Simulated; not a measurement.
# Bi2Gd2Mn2Se6, r2SCAN: a self-consistent calculation at fixed positions

Program: an electronic-structure code (development build), plane waves with its own PAW datasets. The cell is a known structure type with other elements put in, at an estimated volume. It was generated, and needn't be a real material.

## Input

Lengths are in Å, energies in eV and positions fractional. Keys for the starting density, mixing and convergence are left out.

```yaml
crystal:
  lattice:
    - [4.064569, 0.0, 0.0]
    - [2.032284, -7.562468, 0.0]
    - [0.0, 0.0, -10.688506]
  atoms:
    - { symbol: Bi, position: [0.73992, 0.52016, 0.75] }
    - { symbol: Bi, position: [0.26008, 0.47984, 0.25] }
    - { symbol: Gd, position: [0.0, 0.0, 0.0] }
    - { symbol: Gd, position: [0.0, 0.0, 0.5] }
    - { symbol: Mn, position: [0.45994, 0.08012, 0.75] }
    - { symbol: Mn, position: [0.54006, 0.91988, 0.25] }
    - { symbol: Se, position: [0.38003, 0.23994, 0.94435] }
    - { symbol: Se, position: [0.61997, 0.76006, 0.44435] }
    - { symbol: Se, position: [0.61997, 0.76006, 0.05565] }
    - { symbol: Se, position: [0.38003, 0.23994, 0.55565] }
    - { symbol: Se, position: [0.0541, 0.8918, 0.75] }
    - { symbol: Se, position: [0.9459, 0.1082, 0.25] }
kpoints:
  mp_grid: { grid: [5, 3, 2], shift: [0.5, 0.5, 0.5] }
magnetization:
  spin_polarized: false
scf:
  occupations: { method: fermi_dirac, width: 0.059 }
  lower_state_search: standard
hamiltonian:
  pseudopotentials: { kind: paw }
  xc: r2scan
basis:
  ecutwfc: 500
```

## Result

- Free energy: -84180.2017 eV per cell, -7015.0168 eV per atom (its zero depends on the PAW datasets)
- Energy extrapolated to zero smearing: -84180.1080 eV per cell
- Valence electrons: 192
- k-points at the start of the run: 8
- Spin: not polarised

Electrons near each atom are the smooth valence density's integral over a sphere (radii in Å: Bi 1.40, Gd 1.40, Mn 1.40, Se 1.40). The spheres may overlap, only waves up to 11 Å⁻¹ are summed, and the values aren't ionic charges.

| Atom | Electrons |
|---|---|
| Bi 1 | 12.53 |
| Bi 2 | 12.53 |
| Gd 3 | 15.93 |
| Gd 4 | 15.93 |
| Mn 5 | 14.45 |
| Mn 6 | 14.45 |
| Se 7 | 15.08 |
| Se 8 | 15.08 |
| Se 9 | 15.08 |
| Se 10 | 15.08 |
| Se 11 | 15.15 |
| Se 12 | 15.15 |

Long-wave Fourier components of the smooth valence density, as its integral over the cell times exp(-iG·r), in electrons:

| h k l | d, Å | Re | Im |
|---|---|---|---|
| 0 1 0 | 7.562 | 57.5 | 0.00 |
| 0 1 1 | 6.173 | 11.6 | 0.00 |
| 0 1 -1 | 6.173 | -11.6 | 0.00 |
| 0 0 2 | 5.344 | -5.47 | 0.00 |
| 0 1 2 | 4.364 | 8.41 | 0.00 |
| 0 1 -2 | 4.364 | 8.41 | 0.00 |
| 1 1 0 | 3.925 | -11.9 | 0.00 |
| 1 0 0 | 3.925 | -11.9 | 0.00 |
| 0 2 0 | 3.781 | 12.2 | 0.00 |
| 1 1 1 | 3.685 | -6.72 | 0.00 |
| 1 1 -1 | 3.685 | 6.72 | 0.00 |
| 1 0 1 | 3.685 | 6.72 | 0.00 |
| 1 0 -1 | 3.685 | -6.72 | 0.00 |
| 0 2 1 | 3.565 | 2.39 | 0.00 |

This state isn't known to be the ground state.
